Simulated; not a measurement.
# Sm2B2Fe6, PBE: a self-consistent calculation at fixed positions

Program: an electronic-structure code (development build), plane waves with its own PAW datasets. The cell is a known structure type with other elements put in, at an estimated volume. It was generated, and needn't be a real material.

## Input

Lengths are in Å, energies in eV and positions fractional. Keys for the starting density, mixing and convergence are left out.

```yaml
crystal:
  lattice:
    - [3.956364, 0.0, 3.956364]
    - [0.0, 3.956364, 0.0]
    - [3.956364, 0.0, -3.956364]
  atoms:
    - { symbol: Sm, position: [0.0, 0.0, 0.0], spin: 5.0 }
    - { symbol: Sm, position: [0.5, 0.0, 0.5], spin: 5.0 }
    - { symbol: B, position: [0.0, 0.5, 0.5] }
    - { symbol: B, position: [0.5, 0.5, 0.0] }
    - { symbol: Fe, position: [0.25, 0.5, 0.75], spin: 4.0 }
    - { symbol: Fe, position: [0.75, 0.5, 0.25], spin: 4.0 }
    - { symbol: Fe, position: [0.0, 0.0, 0.5], spin: 4.0 }
    - { symbol: Fe, position: [0.5, 0.0, 0.0], spin: 4.0 }
    - { symbol: Fe, position: [0.25, 0.5, 0.25], spin: 4.0 }
    - { symbol: Fe, position: [0.75, 0.5, 0.75], spin: 4.0 }
kpoints:
  mp_grid: { grid: [3, 5, 3], shift: [0.0, 0.5, 0.0] }
magnetization:
  spin_polarized: true
scf:
  occupations: { method: fermi_dirac }
hamiltonian:
  pseudopotentials: { kind: paw }
  xc: pbe
basis:
  ecutwfc: 420
```

## Result

- Free energy: -43683.4921 eV per cell, -4368.3492 eV per atom (its zero depends on the PAW datasets)
- Energy extrapolated to zero smearing: -43683.2059 eV per cell
- Valence electrons: 134
- k-points at the start of the run: 23 (the crystal's symmetry wasn't imposed)
- Spin: collinear
- Total spin moment of the cell: about 2.2 μB

Electrons near each atom are the smooth valence density's integral over a sphere (radii in Å: Sm 1.40, B 1.15, Fe 1.40). The spheres may overlap, only waves up to 11 Å⁻¹ are summed, and the values aren't ionic charges. The spin moments are the program's own, from other spheres that don't overlap.

| Atom | Electrons | Spin moment, μB |
|---|---|---|
| Sm 1 | 14.10 | 5.36 |
| Sm 2 | 14.10 | 5.36 |
| B 3 | 3.53 | 0.11 |
| B 4 | 3.53 | 0.11 |
| Fe 5 | 16.12 | -1.51 |
| Fe 6 | 16.12 | -1.51 |
| Fe 7 | 16.12 | -1.52 |
| Fe 8 | 16.12 | -1.52 |
| Fe 9 | 16.12 | -1.51 |
| Fe 10 | 16.12 | -1.51 |

Long-wave Fourier components of the smooth valence density, as its integral over the cell times exp(-iG·r), in electrons:

| h k l | d, Å | Re | Im |
|---|---|---|---|
| 0 1 0 | 3.956 | -8.12 | 0.00 |
| 1 0 1 | 3.956 | -8.12 | 0.00 |
| 1 0 -1 | 3.956 | -8.12 | 0.00 |
| 0 0 2 | 2.798 | -3.21 | 0.00 |
| 1 1 1 | 2.798 | -3.21 | 0.00 |
| 1 1 -1 | 2.798 | -3.21 | 0.00 |
| 1 -1 1 | 2.798 | -3.21 | 0.00 |
| 1 -1 -1 | 2.798 | -3.21 | 0.00 |
| 2 0 0 | 2.798 | -3.21 | 0.00 |
| 0 1 2 | 2.284 | 67.5 | 0.00 |
| 0 1 -2 | 2.284 | 67.5 | 0.00 |
| 2 1 0 | 2.284 | 67.5 | 0.00 |
| 2 -1 0 | 2.284 | 67.5 | 0.00 |
| 0 2 0 | 1.978 | 60.5 | 0.00 |

This state isn't known to be the ground state. An open f shell has many self-consistent states, and a run often ends in a higher one.
